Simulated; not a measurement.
# Ru2CuNiO6, PBE +U: a self-consistent calculation at fixed positions

Program: an electronic-structure code (development build), plane waves with its own PAW datasets. The cell is a known structure type with other elements put in, at an estimated volume. It was generated, and needn't be a real material.

## Input

Lengths are in Å, energies in eV and positions fractional. Keys for the starting density, mixing and convergence are left out.

```yaml
crystal:
  lattice:
    - [0.0, 4.92833728, 0.0]
    - [4.92833728, 0.0, 0.0]
    - [2.46416914, 2.46416914, -3.52254752]
  atoms:
    - { symbol: Ru, position: [0.75, 0.25, 0.5] }
    - { symbol: Ru, position: [0.25, 0.75, 0.5] }
    - { symbol: Cu, position: [0.0, 0.0, 0.0] }
    - { symbol: Ni, position: [0.5, 0.5, 0.0] }
    - { symbol: O, position: [0.26114, 0.26114, 0.47772] }
    - { symbol: O, position: [0.73886, 0.73886, 0.52228] }
    - { symbol: O, position: [0.29333, 0.22558, 0.0] }
    - { symbol: O, position: [0.22558, 0.70667, 0.0] }
    - { symbol: O, position: [0.70667, 0.77442, 0.0] }
    - { symbol: O, position: [0.77442, 0.29333, 0.0] }
kpoints:
  mp_grid: { grid: [5, 5, 5], shift: [0.0, 0.0, 0.0] }
magnetization:
  spin_polarized: true
  magnetic_field: 4.55
scf:
  occupations: { method: tetrahedron }
hamiltonian:
  pseudopotentials: { kind: paw }
  xc: pbe
  hubbard:
    projectors: all-electron-ortho-atomic
    sites:
      - { species: Cu, l: d, u_eff: 4.4 }
      - { species: Ni, l: d, u_eff: 4.89 }
basis:
  ecutwfc: 420
```

## Result

- Free energy: -27603.5026 eV per cell, -2760.3503 eV per atom (its zero depends on the PAW datasets)
- Valence electrons: 105
- k-points at the start of the run: 21
- Spin: collinear
- Total spin moment of the cell: about 9.4 μB

Electrons near each atom are the smooth valence density's integral over a sphere (radii in Å: Ru 1.40, Cu 1.40, Ni 1.38, O 0.95). The spheres may overlap, only waves up to 11 Å⁻¹ are summed, and the values aren't ionic charges. The spin moments are the program's own, from other spheres that don't overlap.

| Atom | Electrons | Spin moment, μB |
|---|---|---|
| Ru 1 | 14.49 | 2.82 |
| Ru 2 | 14.49 | 2.82 |
| Cu 3 | 20.97 | 0.61 |
| Ni 4 | 22.02 | -0.06 |
| O 5 | 5.81 | 0.30 |
| O 6 | 5.81 | 0.30 |
| O 7 | 5.81 | 0.32 |
| O 8 | 5.81 | 0.32 |
| O 9 | 5.81 | 0.32 |
| O 10 | 5.81 | 0.32 |

Long-wave Fourier components of the smooth valence density, as its integral over the cell times exp(-iG·r), in electrons:

| h k l | d, Å | Re | Im |
|---|---|---|---|
| 0 1 0 | 4.038 | -0.84 | 0.00 |
| 1 0 1 | 4.038 | -0.84 | 0.00 |
| 0 1 1 | 4.038 | -0.84 | 0.00 |
| 1 0 0 | 4.038 | -0.84 | 0.00 |
| 0 0 1 | 3.522 | 17.9 | 0.00 |
| 1 1 1 | 3.485 | 17.1 | 0.00 |
| 1 -1 0 | 3.485 | 17.1 | 0.00 |
| 1 1 0 | 2.477 | 32.7 | 0.00 |
| 1 1 2 | 2.477 | 32.7 | 0.00 |
| 1 -1 1 | 2.477 | 32.7 | 0.00 |
| 1 -1 -1 | 2.477 | 32.7 | 0.00 |
| 0 2 1 | 2.464 | 34.6 | 0.00 |
| 2 0 1 | 2.464 | 34.6 | 0.00 |
| 1 0 2 | 2.120 | 1.55 | 0.00 |

This state isn't known to be the ground state.
